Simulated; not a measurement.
# Ba2Ir2In8, r2SCAN: a self-consistent calculation at fixed positions

Program: an electronic-structure code (development build), plane waves with its own PAW datasets. The cell is a slab in vacuum. It was generated, and needn't be a real material.

## Input

Lengths are in Å, energies in eV and positions fractional. Keys for the starting density, mixing and convergence are left out.

```yaml
crystal:
  lattice:
    - [4.488696, 0.0, 0.0]
    - [-0.705457, -8.644482, 0.0]
    - [0.0, 0.0, 18.962774]
  atoms:
    - { symbol: Ba, position: [0.991605, 0.255787, 0.150842] }
    - { symbol: Ba, position: [0.996114, 0.753277, 0.063162] }
    - { symbol: Ir, position: [0.981078, 0.266391, 0.379928] }
    - { symbol: Ir, position: [0.99464, 0.75768, 0.229026] }
    - { symbol: In, position: [0.499409, 0.07427, 0.023634] }
    - { symbol: In, position: [0.512939, 0.433291, 0.023396] }
    - { symbol: In, position: [0.483952, 0.574445, 0.186755] }
    - { symbol: In, position: [0.488639, 0.943878, 0.188477] }
    - { symbol: In, position: [0.49135, 0.271269, 0.286679] }
    - { symbol: In, position: [0.495669, 0.77065, 0.327803] }
    - { symbol: In, position: [0.993882, 0.011762, 0.305964] }
    - { symbol: In, position: [0.998893, 0.514998, 0.306529] }
kpoints:
  mp_grid: { grid: [4, 2, 1], shift: [0.0, 0.5, 0.0] }
magnetization:
  spin_polarized: false
scf:
  occupations: { method: fermi_dirac }
  lower_state_search: "off"
hamiltonian:
  pseudopotentials: { kind: paw }
  xc: r2scan
basis:
  ecutwfc: 500
```

## Result

- Free energy: -80719.7188 eV per cell, -6726.6432 eV per atom (its zero depends on the PAW datasets)
- Energy extrapolated to zero smearing: -80719.5695 eV per cell
- Valence electrons: 158
- k-points at the start of the run: 4
- Spin: not polarised

Electrons near each atom are the smooth valence density's integral over a sphere (radii in Å: Ba 1.40, Ir 1.40, In 1.40). The spheres may overlap, only waves up to 11 Å⁻¹ are summed, and the values aren't ionic charges.

| Atom | Electrons |
|---|---|
| Ba 1 | 7.40 |
| Ba 2 | 7.38 |
| Ir 3 | 15.83 |
| Ir 4 | 16.07 |
| In 5 | 11.36 |
| In 6 | 11.37 |
| In 7 | 11.52 |
| In 8 | 11.53 |
| In 9 | 11.48 |
| In 10 | 11.44 |
| In 11 | 11.55 |
| In 12 | 11.61 |

Long-wave Fourier components of the smooth valence density, as its integral over the cell times exp(-iG·r), in electrons:

| h k l | d, Å | Re | Im |
|---|---|---|---|
| 0 0 1 | 18.963 | 21.8 | -115 |
| 0 0 2 | 9.481 | -41.4 | 4.31 |
| 0 1 0 | 8.645 | -0.72 | -0.44 |
| 0 1 1 | 7.866 | 8.51 | 6.96 |
| 0 1 -1 | 7.866 | -6.94 | 6.65 |
| 0 1 2 | 6.388 | 15.3 | -21.0 |
| 0 1 -2 | 6.388 | -17.1 | -18.5 |
| 0 0 3 | 6.321 | 36.8 | 13.0 |
| 0 1 3 | 5.102 | -20.8 | -16.5 |
| 0 1 -3 | 5.102 | 18.7 | -19.3 |
| 0 0 4 | 4.741 | 15.6 | -22.3 |
| 1 0 0 | 4.474 | -1.65 | 1.17 |
| 1 0 1 | 4.354 | -25.9 | -8.51 |
| 1 0 -1 | 4.354 | -25.9 | 7.39 |

This state isn't known to be the ground state.
